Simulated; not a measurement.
# CoBr2O2H4, PBEsol with spin-orbit coupling: a self-consistent calculation at fixed positions

Program: an electronic-structure code (development build), plane waves with its own PAW datasets. The cell is a known structure type with other elements put in, then strained and with its atoms displaced. It was generated, and needn't be a real material.

## Input

Lengths are in Å, energies in eV and positions fractional. Keys for the starting density, mixing and convergence are left out.

```yaml
crystal:
  lattice:
    - [3.694894, 4.387728, -0.044604]
    - [3.69317, -4.38626, -0.020434]
    - [0.509407, 0.010091, -3.728745]
  atoms:
    - { symbol: Co, position: [0.999197, 0.997556, 0.999258] }
    - { symbol: Br, position: [0.242816, 0.238321, 0.44077] }
    - { symbol: Br, position: [0.761439, 0.761022, 0.556036] }
    - { symbol: O, position: [0.229408, 0.761619, 0.001138] }
    - { symbol: O, position: [0.758152, 0.238033, 0.998117] }
    - { symbol: H, position: [0.375763, 0.759562, 0.809434] }
    - { symbol: H, position: [0.244554, 0.622509, 0.17665] }
    - { symbol: H, position: [0.617577, 0.242975, 0.179739] }
    - { symbol: H, position: [0.759709, 0.374663, 0.817728] }
kpoints:
  mp_grid: { grid: [3, 3, 5], shift: [0.0, 0.5, 0.0] }
magnetization:
  noncollinear: true
  spin_orbit: true
scf:
  occupations: { method: methfessel_paxton, width: 0.0843 }
hamiltonian:
  pseudopotentials: { kind: paw_fr }
  xc: pbesol
basis:
  ecutwfc: 420
```

## Result

- Free energy: -11752.0180 eV per cell, -1305.7798 eV per atom (its zero depends on the PAW datasets)
- Energy extrapolated to zero smearing: -11752.0177 eV per cell
- Valence electrons: 47
- k-points at the start of the run: 23
- Spin: spinor wavefunctions, with every site's spin moment under 0.01 μB

Electrons near each atom are the smooth valence density's integral over a sphere (radii in Å: Co 1.39, Br 1.40, O 0.95, H 0.66). The spheres may overlap, only waves up to 11 Å⁻¹ are summed, and the values aren't ionic charges.

| Atom | Electrons |
|---|---|
| Co 1 | 16.38 |
| Br 2 | 6.07 |
| Br 3 | 6.07 |
| O 4 | 5.89 |
| O 5 | 5.93 |
| H 6 | 0.84 |
| H 7 | 0.93 |
| H 8 | 0.93 |
| H 9 | 0.99 |

Long-wave Fourier components of the smooth valence density, as its integral over the cell times exp(-iG·r), in electrons:

| h k l | d, Å | Re | Im |
|---|---|---|---|
| 0 1 0 | 5.618 | 15.9 | 0.21 |
| 1 0 0 | 5.616 | 15.9 | 0.09 |
| 1 -1 0 | 4.387 | 11.2 | -0.69 |
| 0 0 1 | 3.724 | 17.4 | 0.04 |
| 1 1 0 | 3.656 | 17.3 | 0.77 |
| 1 0 1 | 3.281 | 10.5 | 0.19 |
| 0 1 1 | 3.270 | 10.4 | 0.20 |
| 0 1 -1 | 2.961 | 14.6 | 0.08 |
| 1 0 -1 | 2.952 | 14.9 | 0.00 |
| 1 -1 1 | 2.847 | -1.82 | -0.45 |
| 1 -1 -1 | 2.832 | -1.65 | -0.33 |
| 1 1 1 | 2.820 | 26.7 | 0.71 |
| 0 2 0 | 2.809 | -2.15 | 0.35 |
| 2 0 0 | 2.808 | -2.06 | -0.38 |

A later search on this cell and these settings reached a state 88 meV per atom lower, so the state above isn't the ground state.
